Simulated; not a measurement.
# Pd6Hf12, PBE: a self-consistent calculation at fixed positions

Program: an electronic-structure code (development build), plane waves with its own PAW datasets. The cell is a slab in vacuum. It was generated, and needn't be a real material.

## Input

Lengths are in Å, energies in eV and positions fractional. Keys for the starting density, mixing and convergence are left out.

```yaml
crystal:
  lattice:
    - [3.297644, 0.0, 0.0]
    - [-0.001085, -3.299481, 0.0]
    - [0.0, 0.0, 43.044726]
  atoms:
    - { symbol: Pd, position: [0.08704, 0.09075, 0.019802] }
    - { symbol: Pd, position: [0.617534, 0.593312, 0.153933] }
    - { symbol: Pd, position: [0.044698, 0.061381, 0.284847] }
    - { symbol: Pd, position: [0.568078, 0.589339, 0.413465] }
    - { symbol: Pd, position: [0.058821, 0.056078, 0.540247] }
    - { symbol: Pd, position: [0.59491, 0.567501, 0.671378] }
    - { symbol: Hf, position: [0.560184, 0.564607, 0.067012] }
    - { symbol: Hf, position: [0.082255, 0.081157, 0.196897] }
    - { symbol: Hf, position: [0.566091, 0.555454, 0.326469] }
    - { symbol: Hf, position: [0.094858, 0.087718, 0.458575] }
    - { symbol: Hf, position: [0.632032, 0.585456, 0.587327] }
    - { symbol: Hf, position: [0.05768, 0.094135, 0.719263] }
    - { symbol: Hf, position: [0.066867, 0.094018, 0.108658] }
    - { symbol: Hf, position: [0.562809, 0.588864, 0.239239] }
    - { symbol: Hf, position: [0.07347, 0.070363, 0.367731] }
    - { symbol: Hf, position: [0.605484, 0.578049, 0.501949] }
    - { symbol: Hf, position: [0.09038, 0.063394, 0.629874] }
    - { symbol: Hf, position: [0.582456, 0.606472, 0.759537] }
kpoints:
  mp_grid: { grid: [6, 6, 1], shift: [0.5, 0.5, 0.0] }
magnetization:
  spin_polarized: false
scf:
  occupations: { method: fermi_dirac }
  lower_state_search: "off"
hamiltonian:
  pseudopotentials: { kind: paw }
  xc: pbe
basis:
  ecutwfc: 420
```

## Result

- Free energy: -230498.0079 eV per cell, -12805.4449 eV per atom (its zero depends on the PAW datasets)
- Energy extrapolated to zero smearing: -230497.7782 eV per cell
- Valence electrons: 420
- k-points at the start of the run: 18
- Spin: not polarised

Electrons near each atom are the smooth valence density's integral over a sphere (radii in Å: Pd 1.40, Hf 1.40). The spheres may overlap, only waves up to 11 Å⁻¹ are summed, and the values aren't ionic charges.

| Atom | Electrons |
|---|---|
| Pd 1 | 17.01 |
| Pd 2 | 17.25 |
| Pd 3 | 17.27 |
| Pd 4 | 17.21 |
| Pd 5 | 17.33 |
| Pd 6 | 17.24 |
| Hf 7 | 23.96 |
| Hf 8 | 24.01 |
| Hf 9 | 24.05 |
| Hf 10 | 23.96 |
| Hf 11 | 23.99 |
| Hf 12 | 24.02 |
| Hf 13 | 24.01 |
| Hf 14 | 23.98 |
| Hf 15 | 24.00 |
| Hf 16 | 24.06 |
| Hf 17 | 24.02 |
| Hf 18 | 24.00 |

Long-wave Fourier components of the smooth valence density, as its integral over the cell times exp(-iG·r), in electrons:

| h k l | d, Å | Re | Im |
|---|---|---|---|
| 0 0 1 | 43.045 | -86.9 | -65.6 |
| 0 0 2 | 21.522 | -22.7 | -81.4 |
| 0 0 3 | 14.348 | 18.3 | -45.6 |
| 0 0 4 | 10.761 | 17.3 | -11.8 |
| 0 0 5 | 8.609 | -13.4 | 3.75 |
| 0 0 6 | 7.174 | -19.6 | -15.7 |
| 0 0 7 | 6.149 | -29.0 | -41.7 |
| 0 0 8 | 5.381 | 27.8 | 28.1 |
| 0 0 9 | 4.783 | 2.44 | 12.3 |
| 0 0 10 | 4.304 | -4.44 | -11.8 |
| 0 0 11 | 3.913 | 3.51 | -11.8 |
| 0 0 12 | 3.587 | 12.1 | -12.7 |
| 0 0 13 | 3.311 | 4.81 | 1.98 |
| 0 1 0 | 3.300 | 1.10 | 1.57 |

This state isn't known to be the ground state.
